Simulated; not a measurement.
# Pb4O2F2Cl2, r2SCAN: a self-consistent calculation at fixed positions

Program: an electronic-structure code (development build), plane waves with its own PAW datasets. The cell is strained, with displaced atoms. It was generated, and needn't be a real material.

## Input

Lengths are in Å, energies in eV and positions fractional. Keys for the starting density, mixing and convergence are left out.

```yaml
crystal:
  lattice:
    - [-5.782549, -0.01752, -0.101716]
    - [-0.01752, -5.831958, -0.056827]
    - [0.120255, 2.978269, 6.362897]
  atoms:
    - { symbol: Pb, position: [0.77917, 0.895832, 0.292324] }
    - { symbol: Pb, position: [0.222225, 0.405667, 0.296889] }
    - { symbol: Pb, position: [0.782812, 0.601694, 0.701525] }
    - { symbol: Pb, position: [0.221546, 0.106102, 0.709618] }
    - { symbol: O, position: [0.007243, 0.243401, 0.497278] }
    - { symbol: O, position: [0.991697, 0.760667, 0.500198] }
    - { symbol: F, position: [0.493306, 0.249223, 0.492723] }
    - { symbol: F, position: [0.512239, 0.754408, 0.49982] }
    - { symbol: Cl, position: [0.777873, 0.229578, 0.991029] }
    - { symbol: Cl, position: [0.225289, 0.749204, 0.999295] }
kpoints:
  mp_grid: { grid: [3, 4, 3], shift: [0.5, 0.5, 0.5] }
magnetization:
  spin_polarized: false
scf:
  occupations: { method: fermi_dirac, width: 0.046 }
  lower_state_search: "off"
hamiltonian:
  pseudopotentials: { kind: paw }
  xc: r2scan
basis:
  ecutwfc: 500
```

## Result

- Free energy: -52613.7384 eV per cell, -5261.3738 eV per atom (its zero depends on the PAW datasets)
- Energy extrapolated to zero smearing: -52613.7384 eV per cell
- Valence electrons: 96
- k-points at the start of the run: 18
- Spin: not polarised

Electrons near each atom are the smooth valence density's integral over a sphere (radii in Å: Pb 1.40, O 0.95, F 0.96, Cl 1.28). The spheres may overlap, only waves up to 11 Å⁻¹ are summed, and the values aren't ionic charges.

| Atom | Electrons |
|---|---|
| Pb 1 | 11.86 |
| Pb 2 | 11.80 |
| Pb 3 | 11.81 |
| Pb 4 | 11.84 |
| O 5 | 5.66 |
| O 6 | 5.67 |
| F 7 | 6.71 |
| F 8 | 6.71 |
| Cl 9 | 6.19 |
| Cl 10 | 6.19 |

Long-wave Fourier components of the smooth valence density, as its integral over the cell times exp(-iG·r), in electrons:

| h k l | d, Å | Re | Im |
|---|---|---|---|
| 0 0 1 | 6.331 | -25.4 | -0.03 |
| 1 0 0 | 5.780 | 8.34 | 0.19 |
| 0 1 -1 | 5.336 | -0.10 | -0.44 |
| 0 1 0 | 5.258 | 0.96 | 0.34 |
| 1 0 -1 | 4.345 | 1.55 | -0.97 |
| 1 0 1 | 4.196 | 1.50 | 0.05 |
| 1 1 -1 | 3.960 | -12.1 | 0.62 |
| 1 -1 0 | 3.908 | 13.9 | 0.83 |
| 1 -1 1 | 3.882 | 11.3 | 0.55 |
| 1 1 0 | 3.871 | -13.4 | 1.14 |
| 0 1 -2 | 3.451 | -0.47 | -0.23 |
| 0 1 1 | 3.388 | 0.99 | 0.09 |
| 0 0 2 | 3.165 | 1.54 | 1.18 |
| 1 1 -2 | 3.006 | 33.8 | -0.67 |

This state isn't known to be the ground state.
